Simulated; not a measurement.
# Ba2CaOsO6, a composed functional: a self-consistent calculation at fixed positions

Program: an electronic-structure code (development build), plane waves with its own PAW datasets. The cell matches entry 1529019 of the Crystallography Open Database, at 0.983 times its volume per atom.

## Input

Lengths are in Å, energies in eV and positions fractional. Keys for the starting density, mixing and convergence are left out.

```yaml
crystal:
  lattice:
    - [0.0, 4.156218, 4.156218]
    - [4.156218, 0.0, 4.156218]
    - [4.156218, 4.156218, 0.0]
  atoms:
    - { symbol: Ba, position: [0.25, 0.25, 0.25] }
    - { symbol: Ba, position: [0.75, 0.75, 0.75] }
    - { symbol: Ca, position: [0.5, 0.5, 0.5] }
    - { symbol: Os, position: [0.0, 0.0, 0.0] }
    - { symbol: O, position: [0.767, 0.233, 0.233] }
    - { symbol: O, position: [0.233, 0.767, 0.233] }
    - { symbol: O, position: [0.233, 0.767, 0.767] }
    - { symbol: O, position: [0.767, 0.233, 0.767] }
    - { symbol: O, position: [0.233, 0.233, 0.767] }
    - { symbol: O, position: [0.767, 0.767, 0.233] }
kpoints:
  mp_grid: { grid: [4, 4, 4], shift: [0.0, 0.0, 0.0] }
magnetization:
  spin_polarized: false
scf:
  occupations: { method: fermi_dirac }
  lower_state_search: "off"
hamiltonian:
  pseudopotentials: { kind: paw }
  xc: { exchange: r2scan, correlation: pbesol }
basis:
  ecutwfc: 500
```

## Result

- Free energy: -28614.2264 eV per cell, -2861.4226 eV per atom (its zero depends on the PAW datasets)
- Energy extrapolated to zero smearing: -28614.1152 eV per cell
- Valence electrons: 82
- k-points at the start of the run: 8
- Spin: not polarised

Electrons near each atom are the smooth valence density's integral over a sphere (radii in Å: Ba 1.40, Ca 1.40, Os 1.40, O 0.95). The spheres may overlap, only waves up to 11 Å⁻¹ are summed, and the values aren't ionic charges.

| Atom | Electrons |
|---|---|
| Ba 1 | 7.35 |
| Ba 2 | 7.35 |
| Ca 3 | 8.92 |
| Os 4 | 15.66 |
| O 5 | 5.75 |
| O 6 | 5.75 |
| O 7 | 5.75 |
| O 8 | 5.75 |
| O 9 | 5.75 |
| O 10 | 5.75 |

Long-wave Fourier components of the smooth valence density, as its integral over the cell times exp(-iG·r), in electrons:

| h k l | d, Å | Re | Im |
|---|---|---|---|
| 0 0 1 | 4.799 | 8.09 | 0.00 |
| 0 1 0 | 4.799 | 8.09 | 0.00 |
| 1 0 0 | 4.799 | 8.09 | 0.00 |
| 1 1 1 | 4.799 | 8.09 | 0.00 |
| 0 1 1 | 4.156 | 18.4 | 0.00 |
| 1 0 1 | 4.156 | 18.4 | 0.00 |
| 1 1 0 | 4.156 | 18.4 | 0.00 |
| 0 1 -1 | 2.939 | 12.2 | 0.00 |
| 1 0 -1 | 2.939 | 12.2 | 0.00 |
| 1 1 2 | 2.939 | 12.2 | 0.00 |
| 1 2 1 | 2.939 | 12.2 | 0.00 |
| 1 -1 0 | 2.939 | 12.2 | 0.00 |
| 2 1 1 | 2.939 | 12.2 | 0.00 |
| 0 1 2 | 2.506 | 1.59 | 0.00 |

This state isn't known to be the ground state.
